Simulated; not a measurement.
# Pa, PBEsol with spin-orbit coupling: a self-consistent calculation at fixed positions

Program: an electronic-structure code (development build), plane waves with its own PAW datasets. The cell is a known structure type with other elements put in, then strained and with its atoms displaced. It was generated, and needn't be a real material.

## Input

Lengths are in Å, energies in eV and positions fractional. Keys for the starting density, mixing and convergence are left out.

```yaml
crystal:
  lattice:
    - [0.087337, 2.3345, 2.37511]
    - [2.402892, 0.03026, 2.432187]
    - [2.420792, 2.409477, 0.01236]
  atoms:
    - { symbol: Pa, position: [0.992998, 0.012077, 0.001225] }
kpoints:
  mp_grid: { grid: [7, 7, 6], shift: [0.0, 0.5, 0.0] }
magnetization:
  noncollinear: true
  spin_orbit: true
scf:
  occupations: { method: fermi_dirac }
hamiltonian:
  pseudopotentials: { kind: paw_fr }
  xc: pbesol
basis:
  ecutwfc: 420
```

## Result

- Free energy: -13543.9495 eV per cell, -13543.9495 eV per atom (its zero depends on the PAW datasets)
- Energy extrapolated to zero smearing: -13543.9153 eV per cell
- Valence electrons: 13
- k-points at the start of the run: 148
- Spin: spinor wavefunctions, with every site's spin moment under 0.01 μB

Electrons near each atom are the smooth valence density's integral over a sphere (radii in Å: Pa 1.40). The spheres may overlap, only waves up to 11 Å⁻¹ are summed, and the values aren't ionic charges.

| Atom | Electrons |
|---|---|
| Pa 1 | 9.85 |

Long-wave Fourier components of the smooth valence density, as its integral over the cell times exp(-iG·r), in electrons:

| h k l | d, Å | Re | Im |
|---|---|---|---|
| 1 1 1 | 2.791 | 4.04 | -0.16 |
| 0 0 1 | 2.772 | 3.97 | -0.03 |
| 0 1 0 | 2.743 | 3.86 | -0.29 |
| 1 0 0 | 2.656 | 3.59 | 0.16 |
| 1 1 0 | 2.396 | 2.81 | -0.09 |
| 0 1 1 | 2.366 | 2.71 | -0.23 |
| 1 0 1 | 2.355 | 2.68 | 0.10 |
| 1 2 1 | 1.709 | 0.85 | -0.10 |
| 1 1 2 | 1.708 | 0.85 | -0.04 |
| 0 1 -1 | 1.696 | 0.82 | -0.06 |
| 2 1 1 | 1.663 | 0.73 | 0.00 |
| 1 0 -1 | 1.659 | 0.72 | 0.04 |
| 1 -1 0 | 1.633 | 0.65 | 0.08 |
| 1 2 2 | 1.455 | 0.15 | -0.02 |

This state isn't known to be the ground state.
